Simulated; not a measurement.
# Zn8I16, a composed functional: a self-consistent calculation at fixed positions

Program: an electronic-structure code (development build), plane waves with its own PAW datasets. The cell is a crystal's, with a point defect. It was generated, and needn't be a real material.

## Input

Lengths are in Å, energies in eV and positions fractional. Keys for the starting density, mixing and convergence are left out.

```yaml
crystal:
  lattice:
    - [8.420287, -0.06996, 0.119663]
    - [-4.27073, 7.484173, 0.119195]
    - [0.197685, 0.341508, 13.614697]
  atoms:
    - { symbol: Zn, position: [0.002943, 0.020497, 0.962122] }
    - { symbol: Zn, position: [0.009461, 0.974621, 0.509465] }
    - { symbol: Zn, position: [0.003499, 0.446484, 0.009166] }
    - { symbol: Zn, position: [0.989476, 0.502366, 0.49678] }
    - { symbol: Zn, position: [0.494356, 0.97598, 0.958888] }
    - { symbol: Zn, position: [0.521329, 0.00748, 0.482986] }
    - { symbol: Zn, position: [0.493505, 0.47405, 0.006785] }
    - { symbol: I, position: [0.499431, 0.469641, 0.513002] }
    - { symbol: I, position: [0.123828, 0.305433, 0.383643] }
    - { symbol: I, position: [0.161341, 0.322922, 0.884593] }
    - { symbol: I, position: [0.134161, 0.775017, 0.39679] }
    - { symbol: I, position: [0.157445, 0.829395, 0.886717] }
    - { symbol: Zn, position: [0.647701, 0.394562, 0.388952] }
    - { symbol: I, position: [0.634254, 0.31948, 0.881957] }
    - { symbol: I, position: [0.67656, 0.863889, 0.396762] }
    - { symbol: I, position: [0.663934, 0.855067, 0.887916] }
    - { symbol: I, position: [0.373411, 0.188802, 0.102278] }
    - { symbol: I, position: [0.337322, 0.145364, 0.619852] }
    - { symbol: I, position: [0.32975, 0.685043, 0.098978] }
    - { symbol: I, position: [0.323692, 0.661858, 0.624847] }
    - { symbol: I, position: [0.852252, 0.159208, 0.111899] }
    - { symbol: I, position: [0.834287, 0.195986, 0.621155] }
    - { symbol: I, position: [0.861528, 0.666131, 0.166525] }
    - { symbol: I, position: [0.841289, 0.675349, 0.623097] }
kpoints:
  mp_grid: { grid: [3, 3, 2], shift: [0.5, 0.5, 0.0] }
magnetization:
  spin_polarized: false
scf:
  occupations: { method: fermi_dirac }
  lower_state_search: "off"
hamiltonian:
  pseudopotentials: { kind: paw }
  xc: { exchange: b88, correlation: pbe }
basis:
  ecutwfc: 420
```

## Result

- Free energy: -147185.2452 eV per cell, -6132.7185 eV per atom (its zero depends on the PAW datasets)
- Energy extrapolated to zero smearing: -147185.1409 eV per cell
- Valence electrons: 368
- k-points at the start of the run: 10
- Spin: not polarised

Electrons near each atom are the smooth valence density's integral over a sphere (radii in Å: Zn 1.40, I 1.40). The spheres may overlap, only waves up to 11 Å⁻¹ are summed, and the values aren't ionic charges.

| Atom | Electrons |
|---|---|
| Zn 1 | 11.11 |
| Zn 2 | 10.93 |
| Zn 3 | 11.03 |
| Zn 4 | 11.14 |
| Zn 5 | 11.27 |
| Zn 6 | 10.97 |
| Zn 7 | 11.01 |
| I 8 | 15.19 |
| I 9 | 15.06 |
| I 10 | 15.18 |
| I 11 | 15.17 |
| I 12 | 15.09 |
| Zn 13 | 11.10 |
| I 14 | 15.10 |
| I 15 | 15.10 |
| I 16 | 15.19 |
| I 17 | 15.15 |
| I 18 | 15.06 |
| I 19 | 15.08 |
| I 20 | 15.10 |
| I 21 | 15.12 |
| I 22 | 15.08 |
| I 23 | 15.03 |
| I 24 | 15.14 |

Long-wave Fourier components of the smooth valence density, as the integral over the cell of the density times exp(-iG·r), in electrons:

| h k l | d, Å | Re | Im |
|---|---|---|---|
| 0 0 1 | 13.598 | -3.45 | 11.5 |
| 0 1 0 | 7.441 | -1.97 | -2.96 |
| 1 -1 0 | 7.382 | -1.33 | -0.10 |
| 1 0 0 | 7.272 | 4.28 | -1.67 |
| 0 0 2 | 6.799 | 114 | 4.42 |
| 0 1 1 | 6.668 | 15.4 | -3.62 |
| 1 0 1 | 6.549 | -0.99 | -17.1 |
| 1 -1 1 | 6.491 | -3.80 | 9.26 |
| 1 -1 -1 | 6.484 | -5.94 | 11.7 |
| 0 1 -1 | 6.396 | 3.78 | -21.8 |
| 1 0 -1 | 6.285 | -11.2 | 0.71 |
| 0 1 2 | 5.148 | -1.91 | 5.37 |
| 1 0 2 | 5.094 | -11.1 | -6.92 |
| 1 -1 2 | 5.004 | -9.07 | 12.5 |

This state isn't known to be the ground state.
